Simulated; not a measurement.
# Ni4MgIn, PBE: a self-consistent calculation at fixed positions

Program: an electronic-structure code (development build), plane waves with its own PAW datasets. The cell is a known structure type with other elements put in, then strained and with its atoms displaced. It was generated, and needn't be a real material.

## Input

Lengths are in Å, energies in eV and positions fractional. Keys for the starting density, mixing and convergence are left out.

```yaml
crystal:
  lattice:
    - [0.012367, 3.590102, 3.429143]
    - [3.422869, 0.00687, 3.434641]
    - [3.383875, 3.556605, 0.045864]
  atoms:
    - { symbol: Ni, position: [0.620362, 0.619889, 0.625838] }
    - { symbol: Ni, position: [0.122038, 0.625317, 0.612218] }
    - { symbol: Ni, position: [0.621404, 0.611958, 0.119533] }
    - { symbol: Ni, position: [0.624234, 0.128749, 0.613675] }
    - { symbol: Mg, position: [0.010794, 0.996989, 0.008152] }
    - { symbol: In, position: [0.241045, 0.253264, 0.258461] }
kpoints:
  mp_grid: { grid: [5, 5, 5], shift: [0.5, 0.5, 0.0] }
magnetization:
  spin_polarized: false
scf:
  occupations: { method: fermi_dirac }
  lower_state_search: "off"
hamiltonian:
  pseudopotentials: { kind: paw }
  xc: pbe
basis:
  ecutwfc: 420
```

## Result

- Free energy: -30881.4651 eV per cell, -5146.9108 eV per atom (its zero depends on the PAW datasets)
- Energy extrapolated to zero smearing: -30881.3619 eV per cell
- Valence electrons: 95
- k-points at the start of the run: 63
- Spin: not polarised

Electrons near each atom are the smooth valence density's integral over a sphere (radii in Å: Ni 1.38, Mg 1.40, In 1.40). The spheres may overlap, only waves up to 11 Å⁻¹ are summed, and the values aren't ionic charges.

| Atom | Electrons |
|---|---|
| Ni 1 | 17.84 |
| Ni 2 | 17.86 |
| Ni 3 | 17.87 |
| Ni 4 | 17.85 |
| Mg 5 | 9.03 |
| In 6 | 11.50 |

Long-wave Fourier components of the smooth valence density, as its integral over the cell times exp(-iG·r), in electrons:

| h k l | d, Å | Re | Im |
|---|---|---|---|
| 1 1 1 | 4.016 | -10.8 | -15.5 |
| 0 1 0 | 4.006 | -15.2 | 10.9 |
| 1 0 0 | 3.995 | -13.5 | 11.3 |
| 0 0 1 | 3.945 | -15.2 | 10.6 |
| 1 0 1 | 3.570 | -1.90 | -1.00 |
| 1 1 0 | 3.409 | 1.54 | -0.57 |
| 0 1 1 | 3.397 | -1.70 | 0.30 |
| 2 1 1 | 2.480 | 12.5 | -0.63 |
| 1 -1 0 | 2.470 | 12.6 | -1.44 |
| 1 1 2 | 2.451 | 12.4 | -0.48 |
| 0 1 -1 | 2.451 | 12.6 | 0.68 |
| 1 2 1 | 2.425 | 12.1 | 1.63 |
| 1 0 -1 | 2.388 | 12.2 | 1.04 |
| 2 0 1 | 2.142 | 19.8 | 21.0 |

This state isn't known to be the ground state.
